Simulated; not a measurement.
# S4MnGa2, r2SCAN +U: a self-consistent calculation at fixed positions

Program: an electronic-structure code (development build), plane waves with its own PAW datasets. The cell is a known structure type with other elements put in, at an estimated volume. It was generated, and needn't be a real material.

## Input

Lengths are in Å, energies in eV and positions fractional. Keys for the starting density, mixing and convergence are left out.

```yaml
crystal:
  lattice:
    - [0.0, 5.435116, 0.0]
    - [5.435116, 0.0, 0.0]
    - [2.717558, 2.717558, -5.151678]
  atoms:
    - { symbol: S, position: [0.382, 0.361, 0.766] }
    - { symbol: S, position: [0.639, 0.148, 0.234] }
    - { symbol: S, position: [0.852, 0.873, 0.766] }
    - { symbol: S, position: [0.127, 0.618, 0.234] }
    - { symbol: Mn, position: [0.25, 0.75, 0.5] }
    - { symbol: Ga, position: [0.75, 0.25, 0.5] }
    - { symbol: Ga, position: [0.0, 0.0, 0.0] }
kpoints:
  mp_grid: { grid: [4, 4, 4], shift: [0.0, 0.0, 0.5] }
magnetization:
  spin_polarized: false
scf:
  occupations: { method: fermi_dirac, width: 0.0414 }
  lower_state_search: "off"
hamiltonian:
  pseudopotentials: { kind: paw }
  xc: r2scan
  hubbard:
    projectors: all-electron-ortho-atomic
    sites: [{ species: Mn, l: d, u_eff: 3.63 }]
basis:
  ecutwfc: 500
```

## Result

- Free energy: -15108.0252 eV per cell, -2158.2893 eV per atom (its zero depends on the PAW datasets)
- Energy extrapolated to zero smearing: -15108.0039 eV per cell
- Valence electrons: 65
- k-points at the start of the run: 12
- Spin: not polarised

Electrons near each atom are the smooth valence density's integral over a sphere (radii in Å: S 1.32, Mn 1.40, Ga 1.40). The spheres may overlap, only waves up to 11 Å⁻¹ are summed, and the values aren't ionic charges.

| Atom | Electrons |
|---|---|
| S 1 | 5.40 |
| S 2 | 5.40 |
| S 3 | 5.40 |
| S 4 | 5.40 |
| Mn 5 | 14.16 |
| Ga 6 | 12.29 |
| Ga 7 | 12.28 |

Eigenvalues of the Hubbard occupation matrices (for one spin):

- Mn 5 3d: 0.14 0.35 0.35 0.98 0.99

Long-wave Fourier components of the smooth valence density, as its integral over the cell times exp(-iG·r), in electrons:

| h k l | d, Å | Re | Im |
|---|---|---|---|
| 0 0 1 | 5.152 | -11.0 | 0.00 |
| 0 1 0 | 4.807 | 10.5 | 0.99 |
| 0 1 1 | 4.807 | 10.5 | -0.99 |
| 1 0 0 | 4.807 | 10.5 | -0.99 |
| 1 0 1 | 4.807 | 10.5 | 0.99 |
| 1 1 1 | 3.843 | -11.6 | 0.00 |
| 1 -1 0 | 3.843 | -11.6 | 0.00 |
| 1 1 0 | 3.080 | 28.8 | 11.0 |
| 1 1 2 | 3.080 | 28.8 | -11.0 |
| 1 -1 1 | 3.080 | 28.8 | 11.0 |
| 1 -1 -1 | 3.080 | 28.8 | -11.0 |
| 0 1 2 | 2.903 | 8.88 | 1.82 |
| 0 1 -1 | 2.903 | 8.88 | -1.82 |
| 1 0 2 | 2.903 | 8.88 | -1.82 |

A later search on this cell and these settings reached a state 65 meV per atom lower, so the state above isn't the ground state.
